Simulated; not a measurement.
# Sn8O15, r2SCAN: a self-consistent calculation at fixed positions

Program: an electronic-structure code (development build), plane waves with its own PAW datasets. The cell is a crystal's, with a point defect. It was generated, and needn't be a real material.

## Input

Lengths are in Å, energies in eV and positions fractional. Keys for the starting density, mixing and convergence are left out.

```yaml
crystal:
  lattice:
    - [4.77120112, 4.77120112, 0.0]
    - [-4.77120112, 4.77120112, 0.0]
    - [0.0, 0.0, 6.29798547]
  atoms:
    - { symbol: Sn, position: [0.0, 0.0, 0.0], spin: 0.3333 }
    - { symbol: Sn, position: [0.0, 0.0, 0.5], spin: 0.3333 }
    - { symbol: Sn, position: [0.5, 0.5, 0.0] }
    - { symbol: Sn, position: [0.5, 0.5, 0.5] }
    - { symbol: Sn, position: [0.5, 0.0, 0.25] }
    - { symbol: Sn, position: [0.5, 0.0, 0.75] }
    - { symbol: Sn, position: [0.0, 0.5, 0.25] }
    - { symbol: Sn, position: [0.0, 0.5, 0.75], spin: 0.3333 }
    - { symbol: O, position: [0.304, 0.0, 0.0] }
    - { symbol: O, position: [0.304, 0.0, 0.5] }
    - { symbol: O, position: [0.804, 0.5, 0.0] }
    - { symbol: O, position: [0.804, 0.5, 0.5] }
    - { symbol: O, position: [0.696, 0.0, 0.0] }
    - { symbol: O, position: [0.696, 0.0, 0.5] }
    - { symbol: O, position: [0.196, 0.5, 0.0] }
    - { symbol: O, position: [0.196, 0.5, 0.5] }
    - { symbol: O, position: [0.5, 0.696, 0.25] }
    - { symbol: O, position: [0.5, 0.696, 0.75] }
    - { symbol: O, position: [0.0, 0.196, 0.25] }
    - { symbol: O, position: [0.0, 0.196, 0.75] }
    - { symbol: O, position: [0.5, 0.304, 0.25] }
    - { symbol: O, position: [0.5, 0.304, 0.75] }
    - { symbol: O, position: [0.0, 0.804, 0.25] }
kpoints:
  mp_grid: { grid: [3, 3, 3], shift: [0.5, 0.5, 0.0] }
magnetization:
  spin_polarized: true
scf:
  occupations: { method: gaussian, width: 0.0183 }
hamiltonian:
  pseudopotentials: { kind: paw }
  xc: r2scan
basis:
  ecutwfc: 500
total_charge: 1
```

## Result

- Free energy: -56849.3039 eV per cell, -2471.7089 eV per atom (its zero depends on the PAW datasets)
- Energy extrapolated to zero smearing: -56849.3038 eV per cell
- Valence electrons: 201
- k-points at the start of the run: 8
- Spin: collinear

Electrons near each atom are the smooth valence density's integral over a sphere (radii in Å: Sn 1.40, O 0.95). The spheres may overlap, only waves up to 11 Å⁻¹ are summed, and the values aren't ionic charges. The spin moments are the program's own, from other spheres that don't overlap.

| Atom | Electrons | Spin moment, μB |
|---|---|---|
| Sn 1 | 12.53 | 0.02 |
| Sn 2 | 12.53 | 0.02 |
| Sn 3 | 12.67 | 0.00 |
| Sn 4 | 12.67 | 0.00 |
| Sn 5 | 12.66 | 0.00 |
| Sn 6 | 12.67 | 0.00 |
| Sn 7 | 12.67 | 0.00 |
| Sn 8 | 12.52 | 0.01 |
| O 9 | 5.79 | 0.03 |
| O 10 | 5.79 | 0.03 |
| O 11 | 5.79 | 0.03 |
| O 12 | 5.79 | 0.03 |
| O 13 | 5.79 | 0.03 |
| O 14 | 5.79 | 0.03 |
| O 15 | 5.79 | 0.03 |
| O 16 | 5.79 | 0.03 |
| O 17 | 5.80 | 0.00 |
| O 18 | 5.81 | 0.00 |
| O 19 | 5.81 | 0.00 |
| O 20 | 5.78 | 0.06 |
| O 21 | 5.80 | 0.01 |
| O 22 | 5.81 | 0.00 |
| O 23 | 5.79 | 0.03 |

Long-wave Fourier components of the smooth valence density, as its integral over the cell times exp(-iG·r), in electrons:

| h k l | d, Å | Re | Im |
|---|---|---|---|
| 0 1 0 | 6.747 | -1.92 | -5.45 |
| 1 0 0 | 6.747 | -5.85 | 0.00 |
| 0 0 1 | 6.298 | 0.00 | -5.75 |
| 1 1 0 | 4.771 | -1.78 | -5.17 |
| 1 -1 0 | 4.771 | -1.78 | 5.17 |
| 0 1 1 | 4.604 | 5.14 | -1.80 |
| 0 1 -1 | 4.604 | -5.14 | 1.80 |
| 1 0 1 | 4.604 | 0.00 | -5.47 |
| 1 0 -1 | 4.604 | 0.00 | 5.47 |
| 1 1 1 | 3.803 | 4.80 | -1.68 |
| 1 1 -1 | 3.803 | -4.80 | 1.68 |
| 1 -1 1 | 3.803 | -4.80 | -1.68 |
| 1 -1 -1 | 3.803 | 4.80 | 1.68 |
| 0 2 0 | 3.374 | 81.9 | -3.08 |

This state isn't known to be the ground state.
